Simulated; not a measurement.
# Ca4Au4Pb2I2O2Cl2, PBE: a self-consistent calculation at fixed positions

Program: an electronic-structure code (development build), plane waves with its own PAW datasets. The cell is a stack of two films. It was generated, and needn't be a real material.

## Input

Lengths are in Å, energies in eV and positions fractional. Keys for the starting density, mixing and convergence are left out.

```yaml
crystal:
  lattice:
    - [3.929864, -0.019572, 0.036279]
    - [0.039981, -8.00139, 0.08]
    - [0.111311, -0.120161, 12.670603]
  atoms:
    - { symbol: Ca, position: [0.658633, 0.305412, 0.592581] }
    - { symbol: Ca, position: [0.639624, 0.154132, 0.276552] }
    - { symbol: Ca, position: [0.663606, 0.654679, 0.369272] }
    - { symbol: Ca, position: [0.640344, 0.810312, 0.050596] }
    - { symbol: Au, position: [0.151107, 0.858007, 0.241059] }
    - { symbol: Au, position: [0.144418, 0.59785, 0.563788] }
    - { symbol: Au, position: [0.137536, 0.104095, 0.078958] }
    - { symbol: Au, position: [0.152763, 0.346098, 0.399898] }
    - { symbol: Pb, position: [0.141524, 0.47661, 0.164805] }
    - { symbol: Pb, position: [0.159178, 0.976379, 0.480506] }
    - { symbol: I, position: [0.588438, 0.831373, 0.730968] }
    - { symbol: I, position: [0.084009, 0.585364, 0.887839] }
    - { symbol: O, position: [0.590319, 0.683303, 0.879561] }
    - { symbol: O, position: [0.074725, 0.752534, 0.72901] }
    - { symbol: Cl, position: [0.594227, 0.064848, 0.880076] }
    - { symbol: Cl, position: [0.06882, 0.365823, 0.733514] }
kpoints:
  mp_grid: { grid: [5, 3, 2], shift: [0.5, 0.5, 0.5] }
magnetization:
  spin_polarized: false
scf:
  occupations: { method: methfessel_paxton, width: 0.0714 }
  lower_state_search: "off"
hamiltonian:
  pseudopotentials: { kind: paw }
  xc: pbe
basis:
  ecutwfc: 420
```

## Result

- Free energy: -101998.6241 eV per cell, -6374.9140 eV per atom (its zero depends on the PAW datasets)
- Energy extrapolated to zero smearing: -101998.6237 eV per cell
- Valence electrons: 204
- k-points at the start of the run: 15
- Spin: not polarised

Electrons near each atom are the smooth valence density's integral over a sphere (radii in Å: Ca 1.40, Au 1.40, Pb 1.40, I 1.40, O 0.95, Cl 1.28). The spheres may overlap, only waves up to 11 Å⁻¹ are summed, and the values aren't ionic charges.

| Atom | Electrons |
|---|---|
| Ca 1 | 8.47 |
| Ca 2 | 8.45 |
| Ca 3 | 8.43 |
| Ca 4 | 8.43 |
| Au 5 | 17.85 |
| Au 6 | 17.78 |
| Au 7 | 17.74 |
| Au 8 | 17.85 |
| Pb 9 | 11.97 |
| Pb 10 | 11.97 |
| I 11 | 15.19 |
| I 12 | 15.16 |
| O 13 | 5.67 |
| O 14 | 5.67 |
| Cl 15 | 6.17 |
| Cl 16 | 6.31 |

Long-wave Fourier components of the smooth valence density, as its integral over the cell times exp(-iG·r), in electrons:

| h k l | d, Å | Re | Im |
|---|---|---|---|
| 0 0 1 | 12.667 | -9.82 | -10.1 |
| 0 1 0 | 8.000 | -5.42 | 23.7 |
| 0 1 1 | 6.824 | -5.29 | -6.99 |
| 0 1 -1 | 6.706 | 36.3 | 22.4 |
| 0 0 2 | 6.334 | -5.71 | -1.15 |
| 0 1 2 | 5.013 | -8.78 | -26.4 |
| 0 1 -2 | 4.920 | -4.21 | -5.27 |
| 0 0 3 | 4.222 | -12.1 | -3.94 |
| 0 2 0 | 4.000 | -2.71 | -0.80 |
| 1 0 0 | 3.929 | 30.6 | -37.3 |
| 0 2 1 | 3.836 | 13.7 | -27.6 |
| 0 2 -1 | 3.793 | -2.01 | -11.7 |
| 1 0 1 | 3.772 | -23.6 | -5.71 |
| 0 1 3 | 3.764 | -7.41 | -21.6 |

This state isn't known to be the ground state.
